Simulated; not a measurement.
# V2Cu4Se8K2, PBE: a self-consistent calculation at fixed positions

Program: an electronic-structure code (development build), plane waves with its own PAW datasets. The cell matches entry 2009345 of the Crystallography Open Database, at 0.973 times its volume per atom.

## Input

Lengths are in Å, energies in eV and positions fractional. Keys for the starting density, mixing and convergence are left out.

```yaml
crystal:
  lattice:
    - [-7.51066, 0.0, 0.0]
    - [0.0, 0.0, 5.514171]
    - [0.0, 9.156994, 2.757086]
  atoms:
    - { symbol: V, position: [0.75, 0.8595, 0.781] }
    - { symbol: V, position: [0.25, 0.6405, 0.219] }
    - { symbol: Cu, position: [0.75, 0.35993, 0.78214] }
    - { symbol: Cu, position: [0.25, 0.14207, 0.21786] }
    - { symbol: Cu, position: [0.5, 0.72943, 0.0] }
    - { symbol: Cu, position: [0.0, 0.72943, 0.0] }
    - { symbol: Se, position: [0.75, 0.99906, 0.99034] }
    - { symbol: Se, position: [0.25, 0.9894, 0.00966] }
    - { symbol: Se, position: [0.49807, 0.62325, 0.77642] }
    - { symbol: Se, position: [0.50193, 0.39967, 0.22358] }
    - { symbol: Se, position: [0.00193, 0.62325, 0.77642] }
    - { symbol: Se, position: [0.99807, 0.39967, 0.22358] }
    - { symbol: Se, position: [0.75, 0.19442, 0.57836] }
    - { symbol: Se, position: [0.25, 0.77278, 0.42164] }
    - { symbol: K, position: [0.75, 0.80635, 0.3683] }
    - { symbol: K, position: [0.25, 0.17465, 0.6317] }
kpoints:
  mp_grid: { grid: [3, 4, 2], shift: [0.0, 0.0, 0.5] }
magnetization:
  spin_polarized: false
scf:
  occupations: { method: fermi_dirac }
  lower_state_search: "off"
hamiltonian:
  pseudopotentials: { kind: paw }
  xc: pbe
basis:
  ecutwfc: 420
```

## Result

- Free energy: -79164.7343 eV per cell, -4947.7959 eV per atom (its zero depends on the PAW datasets)
- Energy extrapolated to zero smearing: -79164.7281 eV per cell
- Valence electrons: 248
- k-points at the start of the run: 8
- Spin: not polarised

Electrons near each atom are the smooth valence density's integral over a sphere (radii in Å: V 1.40, Cu 1.40, Se 1.40, K 1.40). The spheres may overlap, only waves up to 11 Å⁻¹ are summed, and the values aren't ionic charges.

| Atom | Electrons |
|---|---|
| V 1 | 12.65 |
| V 2 | 12.65 |
| Cu 3 | 18.80 |
| Cu 4 | 18.81 |
| Cu 5 | 18.81 |
| Cu 6 | 18.81 |
| Se 7 | 15.23 |
| Se 8 | 15.23 |
| Se 9 | 15.17 |
| Se 10 | 15.17 |
| Se 11 | 15.17 |
| Se 12 | 15.17 |
| Se 13 | 15.15 |
| Se 14 | 15.15 |
| K 15 | 7.79 |
| K 16 | 7.79 |

Long-wave Fourier components of the smooth valence density, as its integral over the cell times exp(-iG·r), in electrons:

| h k l | d, Å | Re | Im |
|---|---|---|---|
| 0 0 1 | 9.157 | 51.3 | 0.00 |
| 1 0 1 | 5.807 | -60.2 | 0.00 |
| 1 0 -1 | 5.807 | 60.2 | 0.00 |
| 0 1 0 | 5.280 | -6.83 | 29.6 |
| 0 1 1 | 5.280 | -6.83 | 29.6 |
| 0 0 2 | 4.579 | -26.9 | 0.00 |
| 1 1 0 | 4.319 | 14.6 | -5.98 |
| 1 1 1 | 4.319 | -14.6 | 5.98 |
| 1 -1 0 | 4.319 | -14.6 | -5.98 |
| 1 -1 -1 | 4.319 | 14.6 | 5.98 |
| 0 1 2 | 4.092 | 18.4 | 34.3 |
| 0 1 -1 | 4.092 | 18.4 | 34.3 |
| 1 0 2 | 3.909 | -14.0 | 0.00 |
| 1 0 -2 | 3.909 | 14.0 | 0.00 |

This state isn't known to be the ground state.
